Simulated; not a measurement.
# Se10La4, RPBE: a self-consistent calculation at fixed positions

Program: an electronic-structure code (development build), plane waves with its own PAW datasets. The cell is a known structure type with other elements put in, then strained and with its atoms displaced. It was generated, and needn't be a real material.

## Input

Lengths are in Å, energies in eV and positions fractional. Keys for the starting density, mixing and convergence are left out.

```yaml
crystal:
  lattice:
    - [7.586537, 0.109111, 0.136405]
    - [0.058752, 4.115175, -0.077823]
    - [-0.128389, -0.250941, 12.921605]
  atoms:
    - { symbol: Se, position: [0.350797, 0.243631, 0.883369] }
    - { symbol: Se, position: [0.655021, 0.754961, 0.116264] }
    - { symbol: Se, position: [0.853469, 0.247009, 0.929701] }
    - { symbol: Se, position: [0.147899, 0.748597, 0.073521] }
    - { symbol: La, position: [0.920494, 0.24684, 0.158877] }
    - { symbol: La, position: [0.080868, 0.762893, 0.838724] }
    - { symbol: La, position: [0.430916, 0.231022, 0.662285] }
    - { symbol: La, position: [0.575989, 0.75229, 0.336156] }
    - { symbol: Se, position: [0.323147, 0.250414, 0.268153] }
    - { symbol: Se, position: [0.679572, 0.752548, 0.734219] }
    - { symbol: Se, position: [0.045902, 0.247834, 0.673419] }
    - { symbol: Se, position: [0.966102, 0.755324, 0.325859] }
    - { symbol: Se, position: [0.682947, 0.26306, 0.483765] }
    - { symbol: Se, position: [0.322959, 0.754706, 0.504483] }
kpoints:
  mp_grid: { grid: [3, 5, 2], shift: [0.5, 0.5, 0.0] }
magnetization:
  spin_polarized: false
scf:
  occupations: { method: fermi_dirac }
  lower_state_search: "off"
hamiltonian:
  pseudopotentials: { kind: paw }
  xc: rpbe
basis:
  ecutwfc: 420
```

## Result

- Free energy: -79802.7024 eV per cell, -5700.1930 eV per atom (its zero depends on the PAW datasets)
- Energy extrapolated to zero smearing: -79802.4281 eV per cell
- Valence electrons: 204
- k-points at the start of the run: 16
- Spin: not polarised

Electrons near each atom are the smooth valence density's integral over a sphere (radii in Å: Se 1.40, La 1.40). The spheres may overlap, only waves up to 11 Å⁻¹ are summed, and the values aren't ionic charges.

| Atom | Electrons |
|---|---|
| Se 1 | 14.94 |
| Se 2 | 14.96 |
| Se 3 | 14.89 |
| Se 4 | 14.88 |
| La 5 | 8.29 |
| La 6 | 8.28 |
| La 7 | 8.28 |
| La 8 | 8.31 |
| Se 9 | 14.82 |
| Se 10 | 14.84 |
| Se 11 | 14.92 |
| Se 12 | 14.89 |
| Se 13 | 14.90 |
| Se 14 | 14.89 |

Long-wave Fourier components of the smooth valence density, as its integral over the cell times exp(-iG·r), in electrons:

| h k l | d, Å | Re | Im |
|---|---|---|---|
| 0 0 1 | 12.915 | 2.82 | -1.38 |
| 1 0 0 | 7.585 | 3.55 | -0.21 |
| 1 0 1 | 6.566 | 21.1 | 0.57 |
| 1 0 -1 | 6.515 | 18.8 | 0.79 |
| 0 0 2 | 6.457 | -10.2 | 1.93 |
| 1 0 2 | 4.939 | -3.85 | -0.72 |
| 1 0 -2 | 4.896 | -8.34 | 2.05 |
| 0 0 3 | 4.305 | -1.09 | -3.20 |
| 0 1 0 | 4.112 | 2.62 | 0.06 |
| 0 1 -1 | 3.962 | -22.9 | -1.21 |
| 0 1 1 | 3.875 | 24.8 | 1.16 |
| 2 0 0 | 3.793 | -11.5 | -0.80 |
| 1 0 3 | 3.758 | 45.3 | 0.21 |
| 1 0 -3 | 3.730 | -0.14 | -0.82 |

This state isn't known to be the ground state.
